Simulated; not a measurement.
# RbLa, r2SCAN: a self-consistent calculation at fixed positions

Program: an electronic-structure code (development build), plane waves with its own PAW datasets. The cell is a known structure type with other elements put in, then strained and with its atoms displaced. It was generated, and needn't be a real material.

## Input

Lengths are in Å, energies in eV and positions fractional. Keys for the starting density, mixing and convergence are left out.

```yaml
crystal:
  lattice:
    - [4.169603, 0.001659, -0.00193]
    - [0.001659, 4.178073, -0.003153]
    - [-0.00193, -0.003153, 4.174657]
  atoms:
    - { symbol: Rb, position: [0.972652, 0.015034, 0.001741] }
    - { symbol: La, position: [0.511814, 0.461423, 0.44779] }
kpoints:
  mp_grid: { grid: [4, 4, 4], shift: [0.5, 0.5, 0.5] }
magnetization:
  spin_polarized: false
scf:
  occupations: { method: fermi_dirac, width: 0.0418 }
  lower_state_search: "off"
hamiltonian:
  pseudopotentials: { kind: paw }
  xc: r2scan
basis:
  ecutwfc: 500
```

## Result

- Free energy: -9540.6658 eV per cell, -4770.3329 eV per atom (its zero depends on the PAW datasets)
- Energy extrapolated to zero smearing: -9540.6562 eV per cell
- Valence electrons: 20
- k-points at the start of the run: 32
- Spin: not polarised

Electrons near each atom are the smooth valence density's integral over a sphere (radii in Å: Rb 1.40, La 1.40). The spheres may overlap, only waves up to 11 Å⁻¹ are summed, and the values aren't ionic charges.

| Atom | Electrons |
|---|---|
| Rb 1 | 7.57 |
| La 2 | 8.25 |

Long-wave Fourier components of the smooth valence density, as its integral over the cell times exp(-iG·r), in electrons:

| h k l | d, Å | Re | Im |
|---|---|---|---|
| 0 1 0 | 4.178 | -0.33 | -2.02 |
| 0 0 1 | 4.175 | -0.15 | -2.05 |
| 1 0 0 | 4.170 | -0.54 | 1.43 |
| 0 1 -1 | 2.955 | 7.80 | -0.66 |
| 1 1 0 | 2.953 | 7.74 | 0.95 |
| 1 0 -1 | 2.951 | 7.40 | -0.76 |
| 0 1 1 | 2.951 | 7.14 | 1.63 |
| 1 -1 0 | 2.950 | 7.44 | -0.14 |
| 1 0 1 | 2.949 | 7.62 | 1.60 |
| 1 1 -1 | 2.413 | 0.56 | 0.65 |
| 1 -1 1 | 2.410 | 0.45 | 0.72 |
| 1 -1 -1 | 2.409 | 0.93 | 2.23 |
| 1 1 1 | 2.409 | 0.83 | -0.95 |
| 0 2 0 | 2.089 | 3.70 | 0.47 |

This state isn't known to be the ground state.
